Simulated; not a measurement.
# Ce4Ru4Sn4, PBE: a self-consistent calculation at fixed positions

Program: an electronic-structure code (development build), plane waves with its own PAW datasets. The cell is a slab in vacuum. It was generated, and needn't be a real material.

## Input

Lengths are in Å, energies in eV and positions fractional. Keys for the starting density, mixing and convergence are left out.

```yaml
crystal:
  lattice:
    - [7.534014, 0.0, 0.0]
    - [0.016962, 7.655378, 0.0]
    - [0.0, 0.0, 13.296285]
  atoms:
    - { symbol: Ce, position: [0.488825, 0.189423, 0.258115] }
    - { symbol: Ce, position: [0.520892, 0.80015, 0.088039] }
    - { symbol: Ce, position: [0.025896, 0.702985, 0.080648] }
    - { symbol: Ce, position: [0.986626, 0.294376, 0.261611] }
    - { symbol: Ru, position: [0.700123, 0.586785, 0.26565] }
    - { symbol: Ru, position: [0.316324, 0.405199, 0.086989] }
    - { symbol: Ru, position: [0.807704, 0.083347, 0.087407] }
    - { symbol: Ru, position: [0.194956, 0.906334, 0.261773] }
    - { symbol: Sn, position: [0.820158, 0.895241, 0.265665] }
    - { symbol: Sn, position: [0.200748, 0.100262, 0.088108] }
    - { symbol: Sn, position: [0.694296, 0.409897, 0.088307] }
    - { symbol: Sn, position: [0.325449, 0.594604, 0.257422] }
kpoints:
  mp_grid: { grid: [3, 3, 1], shift: [0.0, 0.5, 0.0] }
magnetization:
  spin_polarized: false
scf:
  occupations: { method: fermi_dirac }
  lower_state_search: "off"
hamiltonian:
  pseudopotentials: { kind: paw }
  xc: pbe
basis:
  ecutwfc: 420
```

## Result

- Free energy: -73910.1285 eV per cell, -6159.1774 eV per atom (its zero depends on the PAW datasets)
- Energy extrapolated to zero smearing: -73909.5877 eV per cell
- Valence electrons: 168
- k-points at the start of the run: 5
- Spin: not polarised

Electrons near each atom are the smooth valence density's integral over a sphere (radii in Å: Ce 1.40, Ru 1.40, Sn 1.40). The spheres may overlap, only waves up to 11 Å⁻¹ are summed, and the values aren't ionic charges.

| Atom | Electrons |
|---|---|
| Ce 1 | 9.32 |
| Ce 2 | 9.33 |
| Ce 3 | 9.30 |
| Ce 4 | 9.31 |
| Ru 5 | 15.03 |
| Ru 6 | 15.06 |
| Ru 7 | 14.96 |
| Ru 8 | 15.01 |
| Sn 9 | 12.40 |
| Sn 10 | 12.43 |
| Sn 11 | 12.37 |
| Sn 12 | 12.40 |

Long-wave Fourier components of the smooth valence density, as its integral over the cell times exp(-iG·r), in electrons:

| h k l | d, Å | Re | Im |
|---|---|---|---|
| 0 0 1 | 13.296 | 63.1 | -123 |
| 0 1 0 | 7.655 | 0.46 | 0.94 |
| 1 0 0 | 7.534 | -1.24 | 0.31 |
| 0 0 2 | 6.648 | -38.5 | -53.9 |
| 0 1 1 | 6.634 | 5.97 | -11.2 |
| 0 1 -1 | 6.634 | -5.90 | -10.4 |
| 1 0 1 | 6.555 | -0.83 | -0.17 |
| 1 0 -1 | 6.555 | -1.64 | -2.11 |
| 1 1 0 | 5.376 | 19.1 | -0.45 |
| 1 -1 0 | 5.364 | 21.3 | -2.26 |
| 0 1 2 | 5.020 | -12.8 | -16.3 |
| 0 1 -2 | 5.020 | 12.5 | -16.1 |
| 1 0 2 | 4.985 | -1.61 | 1.63 |
| 1 0 -2 | 4.985 | 1.88 | -2.42 |

This state isn't known to be the ground state.
